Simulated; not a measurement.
# Ce2Sb4, PBE: a self-consistent calculation at fixed positions

Program: an electronic-structure code (development build), plane waves with its own PAW datasets. The cell is a known structure type with other elements put in, at an estimated volume. It was generated, and needn't be a real material.

## Input

Lengths are in Å, energies in eV and positions fractional. Keys for the starting density, mixing and convergence are left out.

```yaml
crystal:
  lattice:
    - [8.87088404, 0.0, 0.0]
    - [-2.21772101, 3.84121085, 0.0]
    - [0.0, 0.0, 4.69827377]
  atoms:
    - { symbol: Ce, position: [0.0, 0.0, 0.0], spin: 1.0 }
    - { symbol: Ce, position: [0.5, 0.0, 0.0], spin: 1.0 }
    - { symbol: Sb, position: [0.16665, 0.6667, 0.5] }
    - { symbol: Sb, position: [0.66665, 0.6667, 0.5] }
    - { symbol: Sb, position: [0.3333, 0.3333, 0.5] }
    - { symbol: Sb, position: [0.8333, 0.3333, 0.5] }
kpoints:
  mp_grid: { grid: [3, 5, 4], shift: [0.5, 0.0, 0.5] }
magnetization:
  spin_polarized: true
scf:
  occupations: { method: fermi_dirac }
hamiltonian:
  pseudopotentials: { kind: paw }
  xc: pbe
basis:
  ecutwfc: 420
```

## Result

- Free energy: -39087.7838 eV per cell, -6514.6306 eV per atom (its zero depends on the PAW datasets)
- Energy extrapolated to zero smearing: -39087.5713 eV per cell
- Valence electrons: 84
- k-points at the start of the run: 16
- Spin: collinear
- Total spin moment of the cell: about 1.9 μB

Electrons near each atom are the smooth valence density's integral over a sphere (radii in Å: Ce 1.40, Sb 1.40). The spheres may overlap, only waves up to 11 Å⁻¹ are summed, and the values aren't ionic charges. The spin moments are the program's own, from other spheres that don't overlap.

| Atom | Electrons | Spin moment, μB |
|---|---|---|
| Ce 1 | 9.33 | 0.93 |
| Ce 2 | 9.33 | 0.93 |
| Sb 3 | 13.53 | -0.01 |
| Sb 4 | 13.53 | -0.01 |
| Sb 5 | 13.53 | -0.01 |
| Sb 6 | 13.53 | -0.01 |

Long-wave Fourier components of the smooth valence density, as its integral over the cell times exp(-iG·r), in electrons:

| h k l | d, Å | Re | Im |
|---|---|---|---|
| 0 0 1 | 4.698 | -31.4 | 0.00 |
| 0 1 0 | 3.841 | -8.30 | 0.00 |
| 2 0 0 | 3.841 | -8.33 | -0.01 |
| 2 -1 0 | 3.841 | -8.32 | -0.01 |
| 0 1 1 | 2.974 | 26.6 | 0.00 |
| 0 1 -1 | 2.974 | 26.6 | 0.00 |
| 2 0 1 | 2.974 | 26.6 | 0.01 |
| 2 0 -1 | 2.974 | 26.6 | 0.01 |
| 2 -1 1 | 2.974 | 26.6 | 0.01 |
| 2 -1 -1 | 2.974 | 26.6 | 0.01 |
| 0 0 2 | 2.349 | 33.4 | 0.00 |
| 2 1 0 | 2.218 | 31.2 | 0.01 |
| 2 -2 0 | 2.218 | 31.2 | 0.01 |
| 4 -1 0 | 2.218 | 31.2 | 0.02 |

This state isn't known to be the ground state. An open f shell has many self-consistent states, and a run often ends in a higher one.
